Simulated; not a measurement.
# SrCd2Sb2, PBE: a self-consistent calculation at fixed positions

Program: an electronic-structure code (development build), plane waves with its own PAW datasets. The cell matches entry 7221362 of the Crystallography Open Database, at 1.029 times its volume per atom.

## Input

Lengths are in Å, energies in eV and positions fractional. Keys for the starting density, mixing and convergence are left out.

```yaml
crystal:
  lattice:
    - [2.376853, 4.116827, 0.0]
    - [-2.376853, 4.116827, 0.0]
    - [0.0, 0.0, 7.89626]
  atoms:
    - { symbol: Sr, position: [0.0, 0.0, 0.0] }
    - { symbol: Cd, position: [0.3333, 0.3334, 0.6308] }
    - { symbol: Cd, position: [0.6667, 0.6666, 0.3692] }
    - { symbol: Sb, position: [0.3333, 0.3334, 0.2508] }
    - { symbol: Sb, position: [0.6667, 0.6666, 0.7492] }
kpoints:
  mp_grid: { grid: [5, 5, 3], shift: [0.0, 0.0, 0.0] }
magnetization:
  spin_polarized: false
scf:
  occupations: { method: fermi_dirac }
  lower_state_search: "off"
hamiltonian:
  pseudopotentials: { kind: paw }
  xc: pbe
basis:
  ecutwfc: 420
```

## Result

- Free energy: -33024.6630 eV per cell, -6604.9326 eV per atom (its zero depends on the PAW datasets)
- Energy extrapolated to zero smearing: -33024.6575 eV per cell
- Valence electrons: 80
- k-points at the start of the run: 24
- Spin: not polarised

Electrons near each atom are the smooth valence density's integral over a sphere (radii in Å: Sr 1.40, Cd 1.40, Sb 1.40). The spheres may overlap, only waves up to 11 Å⁻¹ are summed, and the values aren't ionic charges.

| Atom | Electrons |
|---|---|
| Sr 1 | 8.01 |
| Cd 2 | 18.70 |
| Cd 3 | 18.70 |
| Sb 4 | 13.20 |
| Sb 5 | 13.20 |

Long-wave Fourier components of the smooth valence density, as its integral over the cell times exp(-iG·r), in electrons:

| h k l | d, Å | Re | Im |
|---|---|---|---|
| 0 0 1 | 7.896 | -17.0 | 0.00 |
| 0 1 0 | 4.117 | -20.8 | 0.00 |
| 1 0 0 | 4.117 | -20.8 | 0.00 |
| 1 1 0 | 4.117 | -20.8 | 0.00 |
| 0 0 2 | 3.948 | -17.9 | 0.00 |
| 0 1 1 | 3.651 | 17.1 | 0.00 |
| 0 1 -1 | 3.651 | 14.7 | 0.00 |
| 1 0 1 | 3.651 | 17.1 | 0.00 |
| 1 0 -1 | 3.651 | 14.6 | 0.00 |
| 1 1 1 | 3.651 | 14.6 | 0.00 |
| 1 1 -1 | 3.651 | 17.1 | 0.00 |
| 0 1 2 | 2.849 | -8.48 | 0.00 |
| 0 1 -2 | 2.849 | 36.1 | 0.00 |
| 1 0 2 | 2.849 | -8.50 | 0.00 |

This state isn't known to be the ground state.
